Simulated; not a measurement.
# Rh4Ti3, RPBE +U: a self-consistent calculation at fixed positions

Program: an electronic-structure code (development build), plane waves with its own PAW datasets. The cell is a crystal's, with a point defect. It was generated, and needn't be a real material.

## Input

Lengths are in Å, energies in eV and positions fractional. Keys for the starting density, mixing and convergence are left out.

```yaml
crystal:
  lattice:
    - [2.981149, 3.018434, -3.110037]
    - [-3.093022, 3.118361, 3.098091]
    - [3.027492, -0.06191, 3.094471]
  atoms:
    - { symbol: Rh, position: [0.948949, 0.995731, 0.035968] }
    - { symbol: Rh, position: [0.494397, 0.483372, 0.982524] }
    - { symbol: Rh, position: [0.780152, 0.27681, 0.497016] }
    - { symbol: Rh, position: [0.250937, 0.757593, 0.516343] }
    - { symbol: Ti, position: [0.247354, 0.266301, 0.46436] }
    - { symbol: Ti, position: [0.773959, 0.787954, 0.493423] }
    - { symbol: Ti, position: [0.532556, 0.04309, 0.976481] }
kpoints:
  mp_grid: { grid: [4, 4, 4], shift: [0.0, 0.0, 0.0] }
magnetization:
  spin_polarized: false
scf:
  occupations: { method: fermi_dirac }
  lower_state_search: "off"
hamiltonian:
  pseudopotentials: { kind: paw }
  xc: rpbe
  hubbard:
    projectors: all-electron-ortho-atomic
    sites: [{ species: Ti, l: d, u_eff: 5.64 }]
basis:
  ecutwfc: 420
```

## Result

- Free energy: -33140.6434 eV per cell, -4734.3776 eV per atom (its zero depends on the PAW datasets)
- Energy extrapolated to zero smearing: -33140.5746 eV per cell
- Valence electrons: 104
- k-points at the start of the run: 36
- Spin: not polarised

Electrons near each atom are the smooth valence density's integral over a sphere (radii in Å: Rh 1.40, Ti 1.40). The spheres may overlap, only waves up to 11 Å⁻¹ are summed, and the values aren't ionic charges.

| Atom | Electrons |
|---|---|
| Rh 1 | 16.59 |
| Rh 2 | 16.35 |
| Rh 3 | 16.42 |
| Rh 4 | 16.31 |
| Ti 5 | 11.03 |
| Ti 6 | 11.11 |
| Ti 7 | 11.17 |

Eigenvalues of the Hubbard occupation matrices (for one spin):

- Ti 5 3d: 0.14 0.14 0.23 0.37 0.39
- Ti 6 3d: 0.14 0.15 0.24 0.34 0.41
- Ti 7 3d: 0.14 0.16 0.25 0.29 0.44

Long-wave Fourier components of the smooth valence density, as its integral over the cell times exp(-iG·r), in electrons:

| h k l | d, Å | Re | Im |
|---|---|---|---|
| 0 1 0 | 5.066 | 8.99 | -3.76 |
| 1 0 0 | 4.955 | -5.91 | 5.60 |
| 1 -1 0 | 4.341 | 8.34 | 4.00 |
| 0 0 1 | 4.327 | -9.22 | -1.48 |
| 1 0 -1 | 3.319 | -12.3 | 9.86 |
| 0 1 -1 | 3.308 | 9.67 | -0.48 |
| 0 1 1 | 3.272 | 5.05 | -5.64 |
| 1 0 1 | 3.202 | -10.7 | -0.20 |
| 1 -1 -1 | 3.099 | 20.2 | 5.72 |
| 1 1 0 | 3.067 | 21.7 | 7.74 |
| 1 -1 1 | 3.031 | 22.1 | -4.50 |
| 1 -2 0 | 2.641 | -5.04 | 2.35 |
| 2 -1 0 | 2.594 | 3.43 | 5.13 |
| 1 1 -1 | 2.537 | 5.47 | 7.44 |

This state isn't known to be the ground state.
